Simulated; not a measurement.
# Se6B2Pd2, PBE: a self-consistent calculation at fixed positions

Program: an electronic-structure code (development build), plane waves with its own PAW datasets. The cell is disordered. It was generated, and needn't be a real material.

## Input

Lengths are in Å, energies in eV and positions fractional. Keys for the starting density, mixing and convergence are left out.

```yaml
crystal:
  lattice:
    - [5.818219, -0.497203, 0.999851]
    - [-0.706349, 5.689524, -0.716708]
    - [0.175131, 1.032942, 6.753892]
  atoms:
    - { symbol: Se, position: [0.225193, 0.765464, 0.341692] }
    - { symbol: Se, position: [0.056534, 0.981377, 0.028802] }
    - { symbol: B, position: [0.251536, 0.78393, 0.720235] }
    - { symbol: B, position: [0.75094, 0.481625, 0.999297] }
    - { symbol: Se, position: [0.910517, 0.320397, 0.296272] }
    - { symbol: Se, position: [0.311746, 0.475225, 0.980623] }
    - { symbol: Se, position: [0.698845, 0.723402, 0.35104] }
    - { symbol: Se, position: [0.950583, 0.012374, 0.617266] }
    - { symbol: Pd, position: [0.571142, 3.5e-05, 0.975164] }
    - { symbol: Pd, position: [0.461451, 0.254297, 0.598044] }
kpoints:
  mp_grid: { grid: [3, 3, 3], shift: [0.5, 0.0, 0.0] }
magnetization:
  spin_polarized: false
scf:
  occupations: { method: fermi_dirac }
  lower_state_search: "off"
hamiltonian:
  pseudopotentials: { kind: paw }
  xc: pbe
basis:
  ecutwfc: 420
```

## Result

- Free energy: -47061.4595 eV per cell, -4706.1459 eV per atom (its zero depends on the PAW datasets)
- Energy extrapolated to zero smearing: -47061.3198 eV per cell
- Valence electrons: 138
- k-points at the start of the run: 14
- Spin: not polarised

Electrons near each atom are the smooth valence density's integral over a sphere (radii in Å: Se 1.40, B 1.15, Pd 1.40). The spheres may overlap, only waves up to 11 Å⁻¹ are summed, and the values aren't ionic charges.

| Atom | Electrons |
|---|---|
| Se 1 | 14.66 |
| Se 2 | 14.69 |
| B 3 | 2.02 |
| B 4 | 1.99 |
| Se 5 | 14.68 |
| Se 6 | 14.68 |
| Se 7 | 14.66 |
| Se 8 | 14.66 |
| Pd 9 | 16.90 |
| Pd 10 | 16.88 |

Long-wave Fourier components of the smooth valence density, as its integral over the cell times exp(-iG·r), in electrons:

| h k l | d, Å | Re | Im |
|---|---|---|---|
| 0 0 1 | 6.709 | 2.07 | -14.5 |
| 1 0 0 | 5.670 | 1.37 | -3.61 |
| 0 1 0 | 5.619 | 20.6 | -0.28 |
| 1 0 1 | 4.802 | 1.54 | -24.6 |
| 1 -1 0 | 4.553 | 8.37 | 5.89 |
| 0 1 1 | 4.455 | 22.9 | 13.5 |
| 0 1 -1 | 4.175 | -12.3 | -12.8 |
| 1 0 -1 | 3.976 | -11.4 | 2.92 |
| 1 -1 1 | 3.953 | 2.83 | 30.6 |
| 1 -1 -1 | 3.606 | -10.5 | -0.17 |
| 1 1 0 | 3.596 | 15.8 | 11.4 |
| 1 1 1 | 3.408 | -30.7 | 7.75 |
| 0 0 2 | 3.355 | 21.6 | 6.54 |
| 1 0 2 | 3.161 | -18.7 | -14.6 |

This state isn't known to be the ground state.
